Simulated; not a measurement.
# Ba2O6NaIr, a composed functional: a self-consistent calculation at fixed positions

Program: an electronic-structure code (development build), plane waves with its own PAW datasets. The cell is disordered. It was generated, and needn't be a real material.

## Input

Lengths are in Å, energies in eV and positions fractional. Keys for the starting density, mixing and convergence are left out.

```yaml
crystal:
  lattice:
    - [4.953252, -0.19749, 0.19498]
    - [-0.267017, 5.530257, -0.040117]
    - [-0.085687, -0.59453, 5.47945]
  atoms:
    - { symbol: Ba, position: [0.541458, 0.740166, 0.323169] }
    - { symbol: Ba, position: [0.134185, 0.528335, 0.847048] }
    - { symbol: O, position: [0.983669, 0.991447, 0.270579] }
    - { symbol: O, position: [0.467385, 0.246816, 0.393525] }
    - { symbol: O, position: [0.279563, 0.098496, 0.164154] }
    - { symbol: O, position: [0.760058, 0.824268, 0.873926] }
    - { symbol: O, position: [0.808733, 0.112753, 0.008619] }
    - { symbol: O, position: [0.603758, 0.35497, 0.996608] }
    - { symbol: Na, position: [0.116118, 0.007904, 0.654278] }
    - { symbol: Ir, position: [0.943706, 0.368535, 0.329162] }
kpoints:
  mp_grid: { grid: [4, 4, 4], shift: [0.5, 0.0, 0.0] }
magnetization:
  spin_polarized: false
scf:
  occupations: { method: fermi_dirac }
  lower_state_search: "off"
hamiltonian:
  pseudopotentials: { kind: paw }
  xc:
    exchange: { pbe: { weight: 1.0, kappa: 0.658, mu: 0.1169 } }
    correlation: pbe
basis:
  ecutwfc: 420
```

## Result

- Free energy: -28269.5921 eV per cell, -2826.9592 eV per atom (its zero depends on the PAW datasets)
- Energy extrapolated to zero smearing: -28269.4994 eV per cell
- Valence electrons: 82
- k-points at the start of the run: 32
- Spin: not polarised

Electrons near each atom are the smooth valence density's integral over a sphere (radii in Å: Ba 1.40, O 0.95, Na 1.40, Ir 1.40). The spheres may overlap, only waves up to 11 Å⁻¹ are summed, and the values aren't ionic charges.

| Atom | Electrons |
|---|---|
| Ba 1 | 7.47 |
| Ba 2 | 7.47 |
| O 3 | 5.53 |
| O 4 | 5.41 |
| O 5 | 5.41 |
| O 6 | 5.48 |
| O 7 | 5.40 |
| O 8 | 5.42 |
| Na 9 | 8.47 |
| Ir 10 | 15.84 |

Long-wave Fourier components of the smooth valence density, as its integral over the cell times exp(-iG·r), in electrons:

| h k l | d, Å | Re | Im |
|---|---|---|---|
| 0 1 0 | 5.480 | 4.02 | -14.0 |
| 0 0 1 | 5.475 | 2.10 | -16.3 |
| 1 0 0 | 4.941 | 13.8 | 4.51 |
| 0 1 -1 | 4.111 | 13.0 | -1.16 |
| 1 -1 0 | 3.837 | 3.48 | 1.10 |
| 1 0 1 | 3.701 | 0.03 | 7.74 |
| 0 1 1 | 3.673 | -11.2 | 3.76 |
| 1 0 -1 | 3.636 | -7.63 | 7.03 |
| 1 1 0 | 3.523 | 2.10 | -7.87 |
| 1 -1 1 | 3.288 | 2.74 | 7.85 |
| 1 1 -1 | 3.046 | 12.9 | 7.44 |
| 1 -1 -1 | 3.014 | -1.39 | -3.53 |
| 1 1 1 | 2.886 | -7.46 | 11.9 |
| 0 2 0 | 2.740 | 3.96 | 7.02 |

This state isn't known to be the ground state.
